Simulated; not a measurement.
# Y2S8Lu2Si2, PBE: a self-consistent calculation at fixed positions

Program: an electronic-structure code (development build), plane waves with its own PAW datasets. The cell is a known structure type with other elements put in, then strained and with its atoms displaced. It was generated, and needn't be a real material.

## Input

Lengths are in Å, energies in eV and positions fractional. Keys for the starting density, mixing and convergence are left out.

```yaml
crystal:
  lattice:
    - [6.240227, 0.133584, 0.130074]
    - [0.13503, 6.382668, 0.000723]
    - [-2.336629, -0.052645, 7.897873]
  atoms:
    - { symbol: "Y", position: [0.72729, 0.243629, 0.942272] }
    - { symbol: "Y", position: [0.258693, 0.743668, 0.067126] }
    - { symbol: S, position: [0.966377, 0.018223, 0.265208] }
    - { symbol: S, position: [0.978245, 0.504135, 0.736302] }
    - { symbol: S, position: [0.993653, 0.98323, 0.714138] }
    - { symbol: S, position: [0.992864, 0.51242, 0.265425] }
    - { symbol: Lu, position: [0.772252, 0.23899, 0.439976] }
    - { symbol: Lu, position: [0.2215, 0.719817, 0.538635] }
    - { symbol: Si, position: [0.206942, 0.267353, 0.304477] }
    - { symbol: Si, position: [0.781159, 0.747415, 0.692963] }
    - { symbol: S, position: [0.407504, 0.209958, 0.149347] }
    - { symbol: S, position: [0.596337, 0.753887, 0.82625] }
    - { symbol: S, position: [0.384691, 0.21811, 0.573912] }
    - { symbol: S, position: [0.612579, 0.735767, 0.434969] }
kpoints:
  mp_grid: { grid: [3, 3, 3], shift: [0.5, 0.5, 0.0] }
magnetization:
  spin_polarized: false
scf:
  occupations: { method: fermi_dirac }
  lower_state_search: "off"
hamiltonian:
  pseudopotentials: { kind: paw }
  xc: pbe
basis:
  ecutwfc: 420
```

## Result

- Free energy: -45661.8501 eV per cell, -3261.5607 eV per atom (its zero depends on the PAW datasets)
- Energy extrapolated to zero smearing: -45661.6832 eV per cell
- Valence electrons: 128
- k-points at the start of the run: 14
- Spin: not polarised

Electrons near each atom are the smooth valence density's integral over a sphere (radii in Å: Y 1.40, S 1.32, Lu 1.40, Si 1.40). The spheres may overlap, only waves up to 11 Å⁻¹ are summed, and the values aren't ionic charges.

| Atom | Electrons |
|---|---|
| Y 1 | 8.71 |
| Y 2 | 8.70 |
| S 3 | 5.51 |
| S 4 | 5.65 |
| S 5 | 5.57 |
| S 6 | 5.60 |
| Lu 7 | 22.82 |
| Lu 8 | 22.76 |
| Si 9 | 4.38 |
| Si 10 | 5.40 |
| S 11 | 5.50 |
| S 12 | 5.75 |
| S 13 | 5.34 |
| S 14 | 5.46 |

Long-wave Fourier components of the smooth valence density, as its integral over the cell times exp(-iG·r), in electrons:

| h k l | d, Å | Re | Im |
|---|---|---|---|
| 0 0 1 | 7.945 | -35.7 | -2.91 |
| 0 1 0 | 6.378 | -1.13 | 0.39 |
| 1 0 0 | 6.017 | 10.6 | 2.32 |
| 1 0 -1 | 5.552 | -8.84 | 1.34 |
| 0 1 -1 | 4.976 | 18.2 | -0.16 |
| 0 1 1 | 4.971 | -13.6 | -2.99 |
| 1 1 0 | 4.469 | 38.4 | 6.42 |
| 1 -1 0 | 4.290 | -41.8 | 3.44 |
| 1 0 1 | 4.284 | -5.95 | -0.56 |
| 1 1 -1 | 4.270 | -20.5 | -0.07 |
| 1 -1 -1 | 4.110 | 18.8 | -8.08 |
| 0 0 2 | 3.972 | 25.2 | 2.00 |
| 1 0 -2 | 3.808 | 24.8 | -4.07 |
| 1 1 1 | 3.604 | -21.1 | -7.17 |

This state isn't known to be the ground state.
